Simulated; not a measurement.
# CrCaP6, PBE: a self-consistent calculation at fixed positions

Program: an electronic-structure code (development build), plane waves with its own PAW datasets. The cell is a known structure type with other elements put in, at an estimated volume. It was generated, and needn't be a real material.

## Input

Lengths are in Å, energies in eV and positions fractional. Keys for the starting density, mixing and convergence are left out.

```yaml
crystal:
  lattice:
    - [3.006961, 5.208208, 0.0]
    - [-3.006961, 5.208208, 0.0]
    - [0.0, -3.472138, 5.317035]
  atoms:
    - { symbol: Cr, position: [0.0, 0.0, 0.0], spin: 3.0 }
    - { symbol: Ca, position: [0.5, 0.5, 0.5] }
    - { symbol: P, position: [0.22, 0.63, 0.775] }
    - { symbol: P, position: [0.925, 0.22, 0.775] }
    - { symbol: P, position: [0.63, 0.925, 0.775] }
    - { symbol: P, position: [0.78, 0.37, 0.225] }
    - { symbol: P, position: [0.075, 0.78, 0.225] }
    - { symbol: P, position: [0.37, 0.075, 0.225] }
kpoints:
  mp_grid: { grid: [4, 4, 4], shift: [0.0, 0.0, 0.5] }
magnetization:
  spin_polarized: true
scf:
  occupations: { method: fermi_dirac, width: 0.0286 }
hamiltonian:
  pseudopotentials: { kind: paw }
  xc: pbe
basis:
  ecutwfc: 420
```

## Result

- Free energy: -9722.4844 eV per cell, -1215.3105 eV per atom (its zero depends on the PAW datasets)
- Energy extrapolated to zero smearing: -9722.4759 eV per cell
- Valence electrons: 54
- k-points at the start of the run: 12
- Spin: collinear, with every site's spin moment under 0.01 μB

Electrons near each atom are the smooth valence density's integral over a sphere (radii in Å: Cr 1.40, Ca 1.40, P 1.39). The spheres may overlap, only waves up to 11 Å⁻¹ are summed, and the values aren't ionic charges.

| Atom | Electrons |
|---|---|
| Cr 1 | 15.01 |
| Ca 2 | 8.95 |
| P 3 | 4.33 |
| P 4 | 4.33 |
| P 5 | 4.33 |
| P 6 | 4.33 |
| P 7 | 4.33 |
| P 8 | 4.33 |

Long-wave Fourier components of the smooth valence density, as its integral over the cell times exp(-iG·r), in electrons:

| h k l | d, Å | Re | Im |
|---|---|---|---|
| 0 0 1 | 5.317 | 7.51 | 0.00 |
| 0 1 0 | 4.951 | 6.83 | 0.00 |
| 1 0 0 | 4.951 | 6.83 | 0.00 |
| 1 1 -1 | 4.951 | 6.83 | 0.00 |
| 0 1 -1 | 4.361 | 20.3 | 0.00 |
| 1 0 -1 | 4.361 | 20.3 | 0.00 |
| 1 1 0 | 4.361 | 20.3 | 0.00 |
| 0 1 1 | 3.166 | 15.2 | 0.00 |
| 1 0 1 | 3.166 | 15.2 | 0.00 |
| 1 1 -2 | 3.166 | 15.2 | 0.00 |
| 1 2 -1 | 3.007 | 10.4 | 0.00 |
| 1 -1 0 | 3.007 | 10.4 | 0.00 |
| 2 1 -1 | 3.007 | 10.4 | 0.00 |
| 1 1 1 | 2.720 | 2.84 | 0.00 |

This state isn't known to be the ground state.
